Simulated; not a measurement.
# K2Cl2, a composed functional: a self-consistent calculation at fixed positions

Program: an electronic-structure code (development build), plane waves with its own PAW datasets. The cell is a known structure type with other elements put in, at an estimated volume, with no exact symmetry. It was generated, and needn't be a real material.

## Input

Lengths are in Å, energies in eV and positions fractional. Keys for the starting density, mixing and convergence are left out.

```yaml
crystal:
  lattice:
    - [-3.34445193, 0.01111665, 3.35590103]
    - [3.34239746, 0.00325351, 3.35384656]
    - [-0.00786315, 6.69790624, 0.01437016]
  atoms:
    - { symbol: K, position: [0.993216, 0.028472, 0.995779] }
    - { symbol: K, position: [0.475253, 0.44169, 0.50714] }
    - { symbol: Cl, position: [0.051995, 0.044355, 0.496593] }
    - { symbol: Cl, position: [0.456982, 0.544185, 0.989843] }
kpoints:
  mp_grid: { grid: [4, 4, 3], shift: [0.5, 0.0, 0.5] }
magnetization:
  spin_polarized: false
scf:
  occupations: { method: gaussian, width: 0.0203 }
  lower_state_search: "off"
hamiltonian:
  pseudopotentials: { kind: paw }
  xc: { exchange: r2scan, correlation: pbe }
basis:
  ecutwfc: 500
```

## Result

- Free energy: -5261.0098 eV per cell, -1315.2524 eV per atom (its zero depends on the PAW datasets)
- Energy extrapolated to zero smearing: -5261.0098 eV per cell
- Valence electrons: 32
- k-points at the start of the run: 24
- Spin: not polarised

Electrons near each atom are the smooth valence density's integral over a sphere (radii in Å: K 1.40, Cl 1.28). The spheres may overlap, only waves up to 11 Å⁻¹ are summed, and the values aren't ionic charges.

| Atom | Electrons |
|---|---|
| K 1 | 7.80 |
| K 2 | 7.83 |
| Cl 3 | 6.26 |
| Cl 4 | 6.24 |

Long-wave Fourier components of the smooth valence density, as its integral over the cell times exp(-iG·r), in electrons:

| h k l | d, Å | Re | Im |
|---|---|---|---|
| 0 0 1 | 6.698 | -0.01 | 0.82 |
| 1 0 0 | 4.738 | -0.02 | -4.06 |
| 0 1 0 | 4.735 | 0.33 | -3.64 |
| 1 0 1 | 3.877 | 3.02 | 0.96 |
| 0 1 1 | 3.869 | 2.47 | 3.26 |
| 0 1 -1 | 3.864 | 2.44 | 4.24 |
| 1 0 -1 | 3.859 | 2.85 | 1.97 |
| 1 1 0 | 3.355 | 17.9 | -0.41 |
| 0 0 2 | 3.349 | 19.3 | 0.51 |
| 1 -1 0 | 3.343 | 18.5 | 2.02 |
| 1 1 1 | 3.005 | 1.12 | -0.68 |
| 1 1 -1 | 2.994 | 1.38 | -1.68 |
| 1 -1 1 | 2.994 | -0.65 | 4.65 |
| 1 -1 -1 | 2.989 | -0.44 | 3.70 |

This state isn't known to be the ground state.
